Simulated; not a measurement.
# Fe2K2S4, r2SCAN: a self-consistent calculation at fixed positions

Program: an electronic-structure code (development build), plane waves with its own PAW datasets. The cell matches entry 1008340 of the Crystallography Open Database, at 1.023 times its volume per atom.

## Input

Lengths are in Å, energies in eV and positions fractional. Keys for the starting density, mixing and convergence are left out.

```yaml
crystal:
  lattice:
    - [3.54125016, 5.64393043, 0.0]
    - [3.54125016, -5.64393043, 0.0]
    - [2.14772691, 0.0, -4.98696504]
  atoms:
    - { symbol: Fe, position: [0.999, 0.001, 0.75] }
    - { symbol: Fe, position: [0.001, 0.999, 0.25] }
    - { symbol: K, position: [0.35, 0.65, 0.75] }
    - { symbol: K, position: [0.65, 0.35, 0.25] }
    - { symbol: S, position: [0.313, 0.083, 0.878] }
    - { symbol: S, position: [0.917, 0.687, 0.622] }
    - { symbol: S, position: [0.687, 0.917, 0.122] }
    - { symbol: S, position: [0.083, 0.313, 0.378] }
kpoints:
  mp_grid: { grid: [3, 3, 4], shift: [0.5, 0.5, 0.5] }
magnetization:
  spin_polarized: true
scf:
  occupations: { method: fermi_dirac }
hamiltonian:
  pseudopotentials: { kind: paw }
  xc: r2scan
basis:
  ecutwfc: 500
```

## Result

- Free energy: -15688.1058 eV per cell, -1961.0132 eV per atom (its zero depends on the PAW datasets)
- Energy extrapolated to zero smearing: -15688.1053 eV per cell
- Valence electrons: 74
- k-points at the start of the run: 18 (the crystal's symmetry wasn't imposed)
- Spin: collinear
- Total spin moment of the cell: about 0.0 μB

Electrons near each atom are the smooth valence density's integral over a sphere (radii in Å: Fe 1.40, K 1.40, S 1.32). The spheres may overlap, only waves up to 11 Å⁻¹ are summed, and the values aren't ionic charges. The spin moments are the program's own, from other spheres that don't overlap.

| Atom | Electrons | Spin moment, μB |
|---|---|---|
| Fe 1 | 15.69 | 3.31 |
| Fe 2 | 15.69 | -3.31 |
| K 3 | 7.82 | 0.00 |
| K 4 | 7.82 | 0.00 |
| S 5 | 5.38 | 0.03 |
| S 6 | 5.38 | 0.03 |
| S 7 | 5.38 | -0.03 |
| S 8 | 5.38 | -0.03 |

Long-wave Fourier components of the smooth valence density, as its integral over the cell times exp(-iG·r), in electrons:

| h k l | d, Å | Re | Im |
|---|---|---|---|
| 1 -1 0 | 5.644 | 26.4 | 0.00 |
| 0 1 0 | 5.636 | 24.5 | 0.00 |
| 1 0 0 | 5.636 | 24.5 | 0.00 |
| 0 1 1 | 4.598 | -5.37 | 0.00 |
| 1 0 1 | 4.598 | 5.37 | 0.00 |
| 1 -1 1 | 3.737 | -1.68 | 0.00 |
| 1 -1 -1 | 3.737 | 1.68 | 0.00 |
| 1 -2 0 | 3.257 | 31.5 | 0.00 |
| 2 -1 0 | 3.257 | 31.5 | 0.00 |
| 1 1 0 | 3.252 | 24.9 | 0.00 |
| 0 1 -1 | 3.226 | 15.7 | 0.00 |
| 1 0 -1 | 3.226 | -15.7 | 0.00 |
| 1 -2 -1 | 3.014 | 1.30 | 0.00 |
| 2 -1 1 | 3.014 | -1.30 | 0.00 |

This state isn't known to be the ground state.
